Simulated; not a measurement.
# Eu4Pd2Si6, PBE: a self-consistent calculation at fixed positions

Program: an electronic-structure code (development build), plane waves with its own PAW datasets. The cell is strained, with displaced atoms. It was generated, and needn't be a real material.

## Input

Lengths are in Å, energies in eV and positions fractional. Keys for the starting density, mixing and convergence are left out.

```yaml
crystal:
  lattice:
    - [4.10015, 6.989724, -0.008597]
    - [-4.160136, 7.024357, -0.00116]
    - [-0.003897, -0.002952, 4.339468]
  atoms:
    - { symbol: Eu, position: [0.496204, 0.503108, 0.992448] }
    - { symbol: Eu, position: [0.511539, 0.001242, 0.968321] }
    - { symbol: Eu, position: [0.012616, 0.497571, 0.957651] }
    - { symbol: Pd, position: [0.345604, 0.321473, 0.534785] }
    - { symbol: Pd, position: [0.661917, 0.658563, 0.482976] }
    - { symbol: Si, position: [0.163728, 0.140936, 0.508363] }
    - { symbol: Si, position: [0.840791, 0.328302, 0.474002] }
    - { symbol: Si, position: [0.681171, 0.143489, 0.496019] }
    - { symbol: Si, position: [0.817734, 0.851012, 0.51015] }
    - { symbol: Si, position: [0.126304, 0.69833, 0.566654] }
    - { symbol: Si, position: [0.33012, 0.830937, 0.489816] }
    - { symbol: Eu, position: [0.948965, 0.022345, 0.997026] }
kpoints:
  mp_grid: { grid: [3, 3, 4], shift: [0.5, 0.5, 0.5] }
magnetization:
  spin_polarized: false
scf:
  occupations: { method: fermi_dirac }
  lower_state_search: "off"
hamiltonian:
  pseudopotentials: { kind: paw }
  xc: pbe
basis:
  ecutwfc: 420
```

## Result

- Free energy: -52808.3125 eV per cell, -4400.6927 eV per atom (its zero depends on the PAW datasets)
- Energy extrapolated to zero smearing: -52806.6354 eV per cell
- Valence electrons: 128
- k-points at the start of the run: 18
- Spin: not polarised

Electrons near each atom are the smooth valence density's integral over a sphere (radii in Å: Eu 1.40, Pd 1.40, Si 1.40). The spheres may overlap, only waves up to 11 Å⁻¹ are summed, and the values aren't ionic charges.

| Atom | Electrons |
|---|---|
| Eu 1 | 14.70 |
| Eu 2 | 14.75 |
| Eu 3 | 14.73 |
| Pd 4 | 17.41 |
| Pd 5 | 17.53 |
| Si 6 | 3.56 |
| Si 7 | 3.58 |
| Si 8 | 3.85 |
| Si 9 | 3.90 |
| Si 10 | 3.55 |
| Si 11 | 3.60 |
| Eu 12 | 14.84 |

Long-wave Fourier components of the smooth valence density, as its integral over the cell times exp(-iG·r), in electrons:

| h k l | d, Å | Re | Im |
|---|---|---|---|
| 0 1 0 | 7.142 | -11.3 | -2.59 |
| 1 0 0 | 7.090 | -14.7 | 5.44 |
| 1 1 0 | 7.007 | -11.9 | 4.33 |
| 0 0 1 | 4.340 | 7.58 | 8.88 |
| 1 -1 0 | 4.130 | 23.0 | 5.32 |
| 1 2 0 | 4.081 | 24.1 | 4.40 |
| 2 1 0 | 4.051 | 22.4 | 5.66 |
| 0 1 1 | 3.710 | 13.3 | -2.83 |
| 0 1 -1 | 3.707 | 7.27 | 0.42 |
| 1 0 -1 | 3.705 | 7.27 | 2.21 |
| 1 0 1 | 3.697 | 16.0 | 2.27 |
| 1 1 -1 | 3.692 | 16.2 | 9.76 |
| 1 1 1 | 3.687 | 5.69 | -0.87 |
| 0 2 0 | 3.571 | 25.9 | -4.97 |

This state isn't known to be the ground state.
